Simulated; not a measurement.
# Rb3Au3Sb2, a composed functional: a self-consistent calculation at fixed positions

Program: an electronic-structure code (development build), plane waves with its own PAW datasets. The cell is strained, with displaced atoms. It was generated, and needn't be a real material.

## Input

Lengths are in Å, energies in eV and positions fractional. Keys for the starting density, mixing and convergence are left out.

```yaml
crystal:
  lattice:
    - [3.305658, 5.739215, 0.000102]
    - [-3.323074, 5.74927, 0.006737]
    - [-3.324714, 1.924203, 7.396848]
  atoms:
    - { symbol: Rb, position: [0.498734, 0.029989, 0.467316] }
    - { symbol: Rb, position: [0.108398, 0.819834, 0.253622] }
    - { symbol: Rb, position: [0.947168, 0.158561, 0.751683] }
    - { symbol: Au, position: [0.537782, 0.46995, 0.010135] }
    - { symbol: Au, position: [0.996716, 0.509913, 0.006943] }
    - { symbol: Au, position: [0.509642, 0.976179, 0.989471] }
    - { symbol: Sb, position: [0.242886, 0.503255, 0.769221] }
    - { symbol: Sb, position: [0.729523, 0.469224, 0.264655] }
kpoints:
  mp_grid: { grid: [3, 4, 3], shift: [0.5, 0.5, 0.5] }
magnetization:
  spin_polarized: false
scf:
  occupations: { method: methfessel_paxton, width: 0.0169 }
  lower_state_search: "off"
hamiltonian:
  pseudopotentials: { kind: paw }
  xc: { exchange: r2scan, correlation: pbe }
basis:
  ecutwfc: 500
```

## Result

- Free energy: -62319.0009 eV per cell, -7789.8751 eV per atom (its zero depends on the PAW datasets)
- Energy extrapolated to zero smearing: -62319.0009 eV per cell
- Valence electrons: 114
- k-points at the start of the run: 18
- Spin: not polarised

Electrons near each atom are the smooth valence density's integral over a sphere (radii in Å: Rb 1.40, Au 1.40, Sb 1.40). The spheres may overlap, only waves up to 11 Å⁻¹ are summed, and the values aren't ionic charges.

| Atom | Electrons |
|---|---|
| Rb 1 | 7.45 |
| Rb 2 | 7.48 |
| Rb 3 | 7.48 |
| Au 4 | 17.94 |
| Au 5 | 17.85 |
| Au 6 | 17.80 |
| Sb 7 | 13.23 |
| Sb 8 | 13.27 |

Long-wave Fourier components of the smooth valence density, as its integral over the cell times exp(-iG·r), in electrons:

| h k l | d, Å | Re | Im |
|---|---|---|---|
| 0 0 1 | 7.392 | 45.3 | -2.32 |
| 0 1 1 | 5.568 | -14.5 | 3.76 |
| 1 1 0 | 5.559 | -7.79 | -0.94 |
| 1 0 0 | 5.550 | -12.0 | 2.96 |
| 1 1 1 | 5.103 | -26.8 | -5.19 |
| 0 1 0 | 5.099 | -27.5 | -2.56 |
| 1 0 -1 | 5.096 | -27.2 | -1.19 |
| 0 1 2 | 3.995 | 6.60 | 3.56 |
| 1 1 -1 | 3.987 | 5.58 | 4.31 |
| 1 0 1 | 3.983 | 8.08 | 5.60 |
| 0 0 2 | 3.696 | 14.8 | 5.71 |
| 1 1 2 | 3.513 | -29.6 | -3.32 |
| 1 0 -2 | 3.510 | -25.7 | 8.65 |
| 0 1 -1 | 3.508 | -24.1 | -0.46 |

This state isn't known to be the ground state.
